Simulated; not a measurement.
# Pd10Sr2, r2SCAN: a self-consistent calculation at fixed positions

Program: an electronic-structure code (development build), plane waves with its own PAW datasets. The cell is a slab in vacuum. It was generated, and needn't be a real material.

## Input

Lengths are in Å, energies in eV and positions fractional. Keys for the starting density, mixing and convergence are left out.

```yaml
crystal:
  lattice:
    - [5.117591, 0.0, 0.0]
    - [0.218965, -4.449871, 0.0]
    - [0.0, 0.0, 25.18568014]
  atoms:
    - { symbol: Pd, position: [0.196885, 0.982504, 0.36585093] }
    - { symbol: Pd, position: [0.736964, 0.037737, 0.54865696] }
    - { symbol: Pd, position: [0.229876, 0.036338, 0.49174524] }
    - { symbol: Pd, position: [0.713471, 0.045819, 0.66250663] }
    - { symbol: Sr, position: [0.726034, 0.97195, 0.42903761] }
    - { symbol: Sr, position: [0.242073, 0.034419, 0.60843846] }
    - { symbol: Pd, position: [0.230855, 0.508098, 0.4301445] }
    - { symbol: Pd, position: [0.722464, 0.539187, 0.60464727] }
    - { symbol: Pd, position: [0.461507, 0.504874, 0.33749337] }
    - { symbol: Pd, position: [0.989704, 0.534533, 0.5170941] }
    - { symbol: Pd, position: [0.958163, 0.516598, 0.34118167] }
    - { symbol: Pd, position: [0.507551, 0.533996, 0.51686407] }
kpoints:
  mp_grid: { grid: [4, 4, 1], shift: [0.5, 0.0, 0.0] }
magnetization:
  spin_polarized: false
scf:
  occupations: { method: fermi_dirac }
  lower_state_search: "off"
hamiltonian:
  pseudopotentials: { kind: paw }
  xc: r2scan
efield:
  axis: 3
  dipole_correction: true
basis:
  ecutwfc: 500
```

## Result

- Free energy: -76966.9562 eV per cell, -6413.9130 eV per atom (its zero depends on the PAW datasets)
- Energy extrapolated to zero smearing: -76966.7878 eV per cell
- Valence electrons: 200
- k-points at the start of the run: 8
- Spin: not polarised

Electrons near each atom are the smooth valence density's integral over a sphere (radii in Å: Pd 1.40, Sr 1.40). The spheres may overlap, only waves up to 11 Å⁻¹ are summed, and the values aren't ionic charges.

| Atom | Electrons |
|---|---|
| Pd 1 | 17.36 |
| Pd 2 | 17.52 |
| Pd 3 | 17.49 |
| Pd 4 | 17.25 |
| Sr 5 | 8.12 |
| Sr 6 | 8.13 |
| Pd 7 | 17.47 |
| Pd 8 | 17.46 |
| Pd 9 | 17.29 |
| Pd 10 | 17.60 |
| Pd 11 | 17.33 |
| Pd 12 | 17.61 |

Long-wave Fourier components of the smooth valence density, as its integral over the cell times exp(-iG·r), in electrons:

| h k l | d, Å | Re | Im |
|---|---|---|---|
| 0 0 1 | 25.186 | -158 | -14.8 |
| 0 0 2 | 12.593 | 64.4 | 12.3 |
| 0 0 3 | 8.395 | 9.49 | 7.74 |
| 0 0 4 | 6.296 | -20.8 | -28.5 |
| 1 0 0 | 5.111 | 0.59 | 2.45 |
| 0 0 5 | 5.037 | -14.7 | 32.8 |
| 1 0 1 | 5.009 | -38.3 | -7.25 |
| 1 0 -1 | 5.009 | 35.7 | 10.0 |
| 1 0 2 | 4.736 | 53.3 | 3.00 |
| 1 0 -2 | 4.736 | -48.6 | -20.5 |
| 0 1 0 | 4.450 | -16.2 | 2.99 |
| 0 1 1 | 4.382 | 18.6 | 21.8 |
| 0 1 -1 | 4.382 | 6.33 | -27.8 |
| 1 0 3 | 4.366 | -39.7 | 4.02 |

This state isn't known to be the ground state.
